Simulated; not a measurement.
# Ge4Ni2Be4, PBE: a self-consistent calculation at fixed positions

Program: an electronic-structure code (development build), plane waves with its own PAW datasets. The cell is disordered. It was generated, and needn't be a real material.

## Input

Lengths are in Å, energies in eV and positions fractional. Keys for the starting density, mixing and convergence are left out.

```yaml
crystal:
  lattice:
    - [6.143213, 0.484581, 0.196607]
    - [-0.569782, 4.092521, 0.187529]
    - [-1.265217, 0.190056, 5.28953]
  atoms:
    - { symbol: Ge, position: [0.960995, 0.637397, 0.537966] }
    - { symbol: Ge, position: [0.616718, 0.666997, 0.200733] }
    - { symbol: Ni, position: [0.322391, 0.869645, 0.757348] }
    - { symbol: Ni, position: [0.275001, 0.3556, 0.415729] }
    - { symbol: Be, position: [0.606474, 0.60198, 0.635101] }
    - { symbol: Be, position: [0.895317, 0.467016, 0.966539] }
    - { symbol: Ge, position: [0.121919, 0.878048, 0.166346] }
    - { symbol: Ge, position: [0.727504, 0.133249, 0.459417] }
    - { symbol: Be, position: [0.780337, 0.969082, 0.891159] }
    - { symbol: Be, position: [0.444826, 0.172637, 0.100812] }
kpoints:
  mp_grid: { grid: [3, 5, 4], shift: [0.0, 0.5, 0.5] }
magnetization:
  spin_polarized: false
scf:
  occupations: { method: gaussian, width: 0.0231 }
  lower_state_search: "off"
hamiltonian:
  pseudopotentials: { kind: paw }
  xc: pbe
basis:
  ecutwfc: 420
```

## Result

- Free energy: -29225.2039 eV per cell, -2922.5204 eV per atom (its zero depends on the PAW datasets)
- Energy extrapolated to zero smearing: -29225.2024 eV per cell
- Valence electrons: 100
- k-points at the start of the run: 30
- Spin: not polarised

Electrons near each atom are the smooth valence density's integral over a sphere (radii in Å: Ge 1.40, Ni 1.38, Be 1.31). The spheres may overlap, only waves up to 11 Å⁻¹ are summed, and the values aren't ionic charges.

| Atom | Electrons |
|---|---|
| Ge 1 | 13.33 |
| Ge 2 | 13.35 |
| Ni 3 | 17.43 |
| Ni 4 | 17.58 |
| Be 5 | 2.10 |
| Be 6 | 1.89 |
| Ge 7 | 13.11 |
| Ge 8 | 13.31 |
| Be 9 | 2.06 |
| Be 10 | 2.03 |

Long-wave Fourier components of the smooth valence density, as its integral over the cell times exp(-iG·r), in electrons:

| h k l | d, Å | Re | Im |
|---|---|---|---|
| 1 0 0 | 6.039 | -0.94 | -13.6 |
| 0 0 1 | 5.307 | -24.5 | -12.8 |
| 1 0 -1 | 4.433 | -12.4 | -0.57 |
| 0 1 0 | 4.108 | 3.45 | 16.5 |
| 1 0 1 | 3.652 | 2.26 | -3.06 |
| 1 -1 0 | 3.457 | -3.82 | -8.24 |
| 0 1 1 | 3.421 | 4.59 | 24.7 |
| 1 1 0 | 3.340 | 0.80 | 0.84 |
| 1 -1 -1 | 3.197 | -1.27 | 20.2 |
| 0 1 -1 | 3.100 | 16.0 | 6.19 |
| 2 0 0 | 3.020 | -20.6 | -1.82 |
| 2 0 -1 | 2.874 | 38.5 | -12.0 |
| 1 1 -1 | 2.858 | 3.68 | -23.3 |
| 1 1 1 | 2.796 | 22.3 | -23.2 |

This state isn't known to be the ground state.
